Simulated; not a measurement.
# Si2LuPt2, r2SCAN: a self-consistent calculation at fixed positions

Program: an electronic-structure code (development build), plane waves with its own PAW datasets. The cell is disordered. It was generated, and needn't be a real material.

## Input

Lengths are in Å, energies in eV and positions fractional. Keys for the starting density, mixing and convergence are left out.

```yaml
crystal:
  lattice:
    - [4.058936, 0.121564, -0.801234]
    - [-0.843368, 4.897321, -0.451507]
    - [-0.273214, 0.343108, 4.757142]
  atoms:
    - { symbol: Si, position: [0.095075, 0.894755, 0.150927] }
    - { symbol: Si, position: [0.470722, 0.608325, 0.389005] }
    - { symbol: Lu, position: [0.036679, 0.208138, 0.618081] }
    - { symbol: Pt, position: [0.503456, 0.819801, 0.867034] }
    - { symbol: Pt, position: [0.679679, 0.346915, 0.043975] }
kpoints:
  mp_grid: { grid: [5, 4, 4], shift: [0.0, 0.0, 0.0] }
magnetization:
  spin_polarized: false
scf:
  occupations: { method: fermi_dirac }
  lower_state_search: "off"
hamiltonian:
  pseudopotentials: { kind: paw }
  xc: r2scan
basis:
  ecutwfc: 500
```

## Result

- Free energy: -41097.7233 eV per cell, -8219.5447 eV per atom (its zero depends on the PAW datasets)
- Energy extrapolated to zero smearing: -41097.6792 eV per cell
- Valence electrons: 69
- k-points at the start of the run: 42
- Spin: not polarised

Electrons near each atom are the smooth valence density's integral over a sphere (radii in Å: Si 1.40, Lu 1.40, Pt 1.40). The spheres may overlap, only waves up to 11 Å⁻¹ are summed, and the values aren't ionic charges.

| Atom | Electrons |
|---|---|
| Si 1 | 3.48 |
| Si 2 | 3.43 |
| Lu 3 | 22.87 |
| Pt 4 | 17.21 |
| Pt 5 | 17.10 |

Long-wave Fourier components of the smooth valence density, as its integral over the cell times exp(-iG·r), in electrons:

| h k l | d, Å | Re | Im |
|---|---|---|---|
| 0 1 0 | 4.950 | 3.38 | -16.2 |
| 0 0 1 | 4.626 | 7.81 | 17.4 |
| 1 0 0 | 3.979 | -0.25 | 6.40 |
| 1 0 -1 | 3.476 | -29.5 | 9.33 |
| 0 1 -1 | 3.451 | -7.68 | 1.87 |
| 0 1 1 | 3.313 | -2.84 | 19.1 |
| 1 -1 0 | 3.311 | -0.84 | 16.1 |
| 1 -1 -1 | 2.957 | 5.88 | -17.6 |
| 1 1 0 | 2.927 | 8.20 | -28.6 |
| 1 1 -1 | 2.744 | -10.9 | 11.4 |
| 1 0 1 | 2.701 | -16.9 | 15.7 |
| 1 -1 1 | 2.489 | -29.3 | -9.23 |
| 0 2 0 | 2.475 | -21.6 | 7.50 |
| 0 0 2 | 2.313 | 7.10 | -10.4 |

This state isn't known to be the ground state.
